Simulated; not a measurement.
# Pt4Sb4Mn4, PBE: a self-consistent calculation at fixed positions

Program: an electronic-structure code (development build), plane waves with its own PAW datasets. The cell is strained, with displaced atoms. It was generated, and needn't be a real material.

## Input

Lengths are in Å, energies in eV and positions fractional. Keys for the starting density, mixing and convergence are left out.

```yaml
crystal:
  lattice:
    - [-3.294296, 6.672711, 3.103972]
    - [3.307523, -3.300768, 6.149994]
    - [3.111691, 3.21703, 0.056047]
  atoms:
    - { symbol: Pt, position: [0.158838, 0.222677, 0.442554] }
    - { symbol: Pt, position: [0.121712, 0.755964, 0.893935] }
    - { symbol: Pt, position: [0.63592, 0.889999, 0.143951] }
    - { symbol: Pt, position: [0.607889, 0.426248, 0.675679] }
    - { symbol: Sb, position: [0.991881, 0.035637, 0.996379] }
    - { symbol: Sb, position: [0.025172, 0.500108, 0.471634] }
    - { symbol: Sb, position: [0.507447, 0.722872, 0.664288] }
    - { symbol: Sb, position: [0.481284, 0.245801, 0.284023] }
    - { symbol: Mn, position: [0.259252, 0.368589, 0.911383] }
    - { symbol: Mn, position: [0.249694, 0.893163, 0.373923] }
    - { symbol: Mn, position: [0.758207, 0.098877, 0.684113] }
    - { symbol: Mn, position: [0.73028, 0.596511, 0.083825] }
kpoints:
  mp_grid: { grid: [3, 3, 4], shift: [0.5, 0.5, 0.0] }
magnetization:
  spin_polarized: false
scf:
  occupations: { method: fermi_dirac }
  lower_state_search: "off"
hamiltonian:
  pseudopotentials: { kind: paw }
  xc: pbe
basis:
  ecutwfc: 420
```

## Result

- Free energy: -91618.5344 eV per cell, -7634.8779 eV per atom (its zero depends on the PAW datasets)
- Energy extrapolated to zero smearing: -91617.9867 eV per cell
- Valence electrons: 192
- k-points at the start of the run: 19
- Spin: not polarised

Electrons near each atom are the smooth valence density's integral over a sphere (radii in Å: Pt 1.40, Sb 1.40, Mn 1.40). The spheres may overlap, only waves up to 11 Å⁻¹ are summed, and the values aren't ionic charges.

| Atom | Electrons |
|---|---|
| Pt 1 | 17.29 |
| Pt 2 | 16.98 |
| Pt 3 | 17.15 |
| Pt 4 | 17.12 |
| Sb 5 | 13.17 |
| Sb 6 | 13.02 |
| Sb 7 | 13.20 |
| Sb 8 | 13.25 |
| Mn 9 | 14.39 |
| Mn 10 | 14.27 |
| Mn 11 | 14.17 |
| Mn 12 | 14.24 |

Long-wave Fourier components of the smooth valence density, as its integral over the cell times exp(-iG·r), in electrons:

| h k l | d, Å | Re | Im |
|---|---|---|---|
| 0 1 0 | 7.509 | 0.47 | -1.54 |
| 1 0 0 | 7.438 | -4.71 | -4.99 |
| 1 -1 0 | 6.039 | 17.6 | 0.31 |
| 1 1 0 | 4.757 | 0.46 | -2.77 |
| 1 0 1 | 4.332 | -0.89 | 13.7 |
| 0 0 1 | 4.235 | -0.14 | 4.93 |
| 1 -1 1 | 3.851 | 6.36 | -0.68 |
| 0 1 1 | 3.815 | 5.23 | 5.02 |
| 0 2 0 | 3.755 | -5.71 | 12.2 |
| 1 -2 0 | 3.720 | -10.3 | 49.5 |
| 2 0 0 | 3.719 | -9.40 | -50.7 |
| 2 -1 0 | 3.695 | -18.1 | 2.96 |
| 1 1 1 | 3.661 | -6.86 | 52.4 |
| 0 1 -1 | 3.574 | 5.45 | 34.6 |

This state isn't known to be the ground state.
